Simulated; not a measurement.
# Zn2I4, a composed functional: a self-consistent calculation at fixed positions

Program: an electronic-structure code (development build), plane waves with its own PAW datasets. The cell is a slab in vacuum. It was generated, and needn't be a real material.

## Input

Lengths are in Å, energies in eV and positions fractional. Keys for the starting density, mixing and convergence are left out.

```yaml
crystal:
  lattice:
    - [6.399097, 0.0, 0.0]
    - [-0.015561, -4.015643, 0.0]
    - [0.0, 0.0, 22.7271404]
  atoms:
    - { symbol: Zn, position: [0.006834, 0.089838, 0.37400218] }
    - { symbol: Zn, position: [0.01757, 0.594493, 0.52448972] }
    - { symbol: I, position: [0.256086, 0.580712, 0.42375979] }
    - { symbol: I, position: [0.247774, 0.081383, 0.57328679] }
    - { symbol: I, position: [0.752971, 0.090575, 0.47160952] }
    - { symbol: I, position: [0.749174, 0.589264, 0.62599782] }
kpoints:
  mp_grid: { grid: [3, 5, 1], shift: [0.0, 0.5, 0.0] }
magnetization:
  spin_polarized: false
scf:
  occupations: { method: fermi_dirac }
  lower_state_search: "off"
hamiltonian:
  pseudopotentials: { kind: paw }
  xc: { exchange: r2scan, correlation: pbe }
efield:
  axis: 3
  dipole_correction: true
basis:
  ecutwfc: 500
```

## Result

- Free energy: -36761.1262 eV per cell, -6126.8544 eV per atom (its zero depends on the PAW datasets)
- Energy extrapolated to zero smearing: -36761.0346 eV per cell
- Valence electrons: 92
- k-points at the start of the run: 8
- Spin: not polarised

Electrons near each atom are the smooth valence density's integral over a sphere (radii in Å: Zn 1.40, I 1.40). The spheres may overlap, only waves up to 11 Å⁻¹ are summed, and the values aren't ionic charges.

| Atom | Electrons |
|---|---|
| Zn 1 | 10.87 |
| Zn 2 | 11.01 |
| I 3 | 15.11 |
| I 4 | 15.11 |
| I 5 | 15.10 |
| I 6 | 15.00 |

Long-wave Fourier components of the smooth valence density, as the integral over the cell of the density times exp(-iG·r), in electrons:

| h k l | d, Å | Re | Im |
|---|---|---|---|
| 0 0 1 | 22.727 | -78.5 | 2.15 |
| 0 0 2 | 11.364 | 45.2 | -2.24 |
| 0 0 3 | 7.576 | -9.07 | -0.06 |
| 1 0 0 | 6.399 | 21.4 | -1.64 |
| 1 0 1 | 6.160 | -26.3 | -2.79 |
| 1 0 -1 | 6.160 | -9.70 | 8.59 |
| 0 0 4 | 5.682 | -14.3 | 3.13 |
| 1 0 2 | 5.576 | 19.6 | 2.11 |
| 1 0 -2 | 5.576 | 0.15 | -11.6 |
| 1 0 3 | 4.888 | -4.38 | 1.11 |
| 1 0 -3 | 4.888 | 0.43 | 5.23 |
| 0 0 5 | 4.545 | 19.1 | -4.85 |
| 1 0 4 | 4.249 | -11.2 | -2.05 |
| 1 0 -4 | 4.249 | 8.22 | 10.4 |

This state isn't known to be the ground state.
